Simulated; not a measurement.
# NaNbO3, LDA +U with spin-orbit coupling: a self-consistent calculation at fixed positions

Program: an electronic-structure code (development build), plane waves with its own PAW datasets. The cell is strained, with displaced atoms. It was generated, and needn't be a real material.

## Input

Lengths are in Å, energies in eV and positions fractional. Keys for the starting density, mixing and convergence are left out.

```yaml
crystal:
  lattice:
    - [3.961599, 0.002968, 0.000438]
    - [0.002968, 3.961744, -0.007915]
    - [0.000438, -0.007915, 3.984097]
  atoms:
    - { symbol: Na, position: [0.022193, 0.988311, 0.004151] }
    - { symbol: Nb, position: [0.50056, 0.509138, 0.501356], spin: 1, spin_axis: [0.00011, -0.00199, 1.0] }
    - { symbol: O, position: [0.492576, 0.502746, 0.005452] }
    - { symbol: O, position: [0.028172, 0.520987, 0.497012] }
    - { symbol: O, position: [0.474772, 0.983831, 0.493913] }
kpoints:
  mp_grid: { grid: [5, 5, 5], shift: [0.5, 0.5, 0.0] }
magnetization:
  noncollinear: true
  spin_orbit: true
scf:
  occupations: { method: gaussian, width: 0.0195 }
hamiltonian:
  pseudopotentials: { kind: paw_fr }
  xc: lda
  hubbard:
    projectors: all-electron-ortho-atomic
    sites: [{ species: Nb, l: d, u_eff: 0.75 }]
basis:
  ecutwfc: 420
```

## Result

- Free energy: -7580.0043 eV per cell, -1516.0009 eV per atom (its zero depends on the PAW datasets)
- Energy extrapolated to zero smearing: -7580.0043 eV per cell
- Valence electrons: 40
- k-points at the start of the run: 125
- Spin: spinor wavefunctions, with every site's spin moment under 0.01 μB

Electrons near each atom are the smooth valence density's integral over a sphere (radii in Å: Na 1.40, Nb 1.40, O 0.95). The spheres may overlap, only waves up to 11 Å⁻¹ are summed, and the values aren't ionic charges.

| Atom | Electrons |
|---|---|
| Na 1 | 8.22 |
| Nb 2 | 12.16 |
| O 3 | 5.72 |
| O 4 | 5.75 |
| O 5 | 5.75 |

Eigenvalues of the Hubbard occupation matrices (spin and orbital together):

- Nb 2 4d: 0.29 0.29 0.29 0.29 0.30 0.30 0.36 0.36 0.36 0.36

Long-wave Fourier components of the smooth valence density, as the integral over the cell of the density times exp(-iG·r), in electrons:

| h k l | d, Å | Re | Im |
|---|---|---|---|
| 0 0 1 | 3.984 | -6.27 | -0.60 |
| 0 1 0 | 3.962 | -6.24 | 2.34 |
| 1 0 0 | 3.962 | -6.34 | -2.99 |
| 0 1 -1 | 2.815 | 8.21 | -0.67 |
| 1 0 1 | 2.809 | 8.15 | 0.34 |
| 1 0 -1 | 2.809 | 8.29 | 0.32 |
| 0 1 1 | 2.804 | 8.26 | -0.98 |
| 1 1 0 | 2.803 | 8.57 | -0.47 |
| 1 -1 0 | 2.799 | 8.09 | -0.78 |
| 1 1 -1 | 2.296 | 11.6 | -0.12 |
| 1 -1 1 | 2.294 | 11.7 | -1.30 |
| 1 1 1 | 2.290 | 11.5 | -0.21 |
| 1 -1 -1 | 2.287 | 11.7 | -1.23 |
| 0 0 2 | 1.992 | 18.0 | -0.21 |

This state isn't known to be the ground state.
